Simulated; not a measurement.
# LaHgO3, r2SCAN: a self-consistent calculation at fixed positions

Program: an electronic-structure code (development build), plane waves with its own PAW datasets. The cell is a known structure type with other elements put in, at an estimated volume. It was generated, and needn't be a real material.

## Input

Lengths are in Å, energies in eV and positions fractional. Keys for the starting density, mixing and convergence are left out.

```yaml
crystal:
  lattice:
    - [4.001618, 0.0, 0.0]
    - [0.0, 4.001618, 0.0]
    - [0.0, 0.0, 4.001618]
  atoms:
    - { symbol: La, position: [0.0, 0.0, 0.0] }
    - { symbol: Hg, position: [0.5, 0.5, 0.5] }
    - { symbol: O, position: [0.5, 0.5, 0.0] }
    - { symbol: O, position: [0.0, 0.5, 0.5] }
    - { symbol: O, position: [0.5, 0.0, 0.5] }
kpoints:
  mp_grid: { grid: [5, 5, 5], shift: [0.0, 0.0, 0.0] }
magnetization:
  spin_polarized: false
scf:
  occupations: { method: fermi_dirac }
  lower_state_search: "off"
hamiltonian:
  pseudopotentials: { kind: paw }
  xc: r2scan
basis:
  ecutwfc: 500
```

## Result

- Free energy: -21797.1190 eV per cell, -4359.4238 eV per atom (its zero depends on the PAW datasets)
- Energy extrapolated to zero smearing: -21797.1039 eV per cell
- Valence electrons: 49
- k-points at the start of the run: 10
- Spin: not polarised

Electrons near each atom are the smooth valence density's integral over a sphere (radii in Å: La 1.40, Hg 1.40, O 0.95). The spheres may overlap, only waves up to 11 Å⁻¹ are summed, and the values aren't ionic charges.

| Atom | Electrons |
|---|---|
| La 1 | 8.01 |
| Hg 2 | 19.67 |
| O 3 | 5.78 |
| O 4 | 5.78 |
| O 5 | 5.78 |

Long-wave Fourier components of the smooth valence density, as its integral over the cell times exp(-iG·r), in electrons:

| h k l | d, Å | Re | Im |
|---|---|---|---|
| 0 0 1 | 4.002 | -14.4 | 0.00 |
| 0 1 0 | 4.002 | -14.4 | 0.00 |
| 1 0 0 | 4.002 | -14.4 | 0.00 |
| 0 1 1 | 2.830 | 11.0 | 0.00 |
| 0 1 -1 | 2.830 | 11.0 | 0.00 |
| 1 0 1 | 2.830 | 11.0 | 0.00 |
| 1 0 -1 | 2.830 | 11.0 | 0.00 |
| 1 1 0 | 2.830 | 11.0 | 0.00 |
| 1 -1 0 | 2.830 | 11.0 | 0.00 |
| 1 1 1 | 2.310 | 3.61 | 0.00 |
| 1 1 -1 | 2.310 | 3.61 | 0.00 |
| 1 -1 1 | 2.310 | 3.61 | 0.00 |
| 1 -1 -1 | 2.310 | 3.61 | 0.00 |
| 0 0 2 | 2.001 | 18.4 | 0.00 |

This state isn't known to be the ground state.
